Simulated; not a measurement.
# O6Cr2Y2, PBE: a self-consistent calculation at fixed positions

Program: an electronic-structure code (development build), plane waves with its own PAW datasets. The cell is a known structure type with other elements put in, at an estimated volume. It was generated, and needn't be a real material.

## Input

Lengths are in Å, energies in eV and positions fractional. Keys for the starting density, mixing and convergence are left out.

```yaml
crystal:
  lattice:
    - [7.32652573, 0.0, 0.0]
    - [0.0, 3.66326286, 0.0]
    - [0.0, 0.0, 3.66326286]
  atoms:
    - { symbol: O, position: [0.25, 0.0, 0.0] }
    - { symbol: O, position: [0.75, 0.0, 0.0] }
    - { symbol: O, position: [0.0, 0.5, 0.0] }
    - { symbol: O, position: [0.5, 0.5, 0.0] }
    - { symbol: O, position: [0.0, 0.0, 0.5] }
    - { symbol: O, position: [0.5, 0.0, 0.5] }
    - { symbol: Cr, position: [0.0, 0.0, 0.0] }
    - { symbol: Cr, position: [0.5, 0.0, 0.0] }
    - { symbol: "Y", position: [0.25, 0.5, 0.5] }
    - { symbol: "Y", position: [0.75, 0.5, 0.5] }
  symmetry: { detect: false, time_reversal: true }
kpoints:
  mp_grid: { grid: [3, 5, 5], shift: [0.0, 0.0, 0.0] }
magnetization:
  spin_polarized: true
scf:
  occupations: { method: fermi_dirac }
  lower_state_search: "off"
hamiltonian:
  pseudopotentials: { kind: paw }
  xc: pbe
basis:
  ecutwfc: 420
```

## Result

- Free energy: -17866.8534 eV per cell, -1786.6853 eV per atom (its zero depends on the PAW datasets)
- Energy extrapolated to zero smearing: -17866.8304 eV per cell
- Valence electrons: 86
- k-points at the start of the run: 38
- Spin: collinear
- Total spin moment of the cell: about 0.0 μB

Electrons near each atom are the smooth valence density's integral over a sphere (radii in Å: O 0.95, Cr 1.40, Y 1.40). The spheres may overlap, only waves up to 11 Å⁻¹ are summed, and the values aren't ionic charges. The spin moments are the program's own, from other spheres that don't overlap.

| Atom | Electrons | Spin moment, μB |
|---|---|---|
| O 1 | 5.85 | 0.00 |
| O 2 | 5.85 | 0.00 |
| O 3 | 5.86 | -0.04 |
| O 4 | 5.86 | 0.04 |
| O 5 | 5.86 | -0.04 |
| O 6 | 5.86 | 0.04 |
| Cr 7 | 15.90 | -1.97 |
| Cr 8 | 15.90 | 1.97 |
| Y 9 | 8.79 | 0.00 |
| Y 10 | 8.79 | 0.00 |

Long-wave Fourier components of the smooth valence density, as the integral over the cell of the density times exp(-iG·r), in electrons:

| h k l | d, Å | Re | Im |
|---|---|---|---|
| 2 0 0 | 3.663 | 18.2 | 0.00 |
| 0 0 1 | 3.663 | 18.2 | 0.00 |
| 0 1 0 | 3.663 | 18.2 | 0.00 |
| 2 0 1 | 2.590 | 17.4 | 0.00 |
| 2 0 -1 | 2.590 | 17.4 | 0.00 |
| 2 1 0 | 2.590 | 17.4 | 0.00 |
| 2 -1 0 | 2.590 | 17.4 | 0.00 |
| 0 1 1 | 2.590 | 17.4 | 0.00 |
| 0 1 -1 | 2.590 | 17.4 | 0.00 |
| 2 1 1 | 2.115 | -12.0 | 0.00 |
| 2 1 -1 | 2.115 | -12.0 | 0.00 |
| 2 -1 1 | 2.115 | -12.0 | 0.00 |
| 2 -1 -1 | 2.115 | -12.0 | 0.00 |
| 4 0 0 | 1.832 | 32.6 | 0.00 |

This state isn't known to be the ground state.
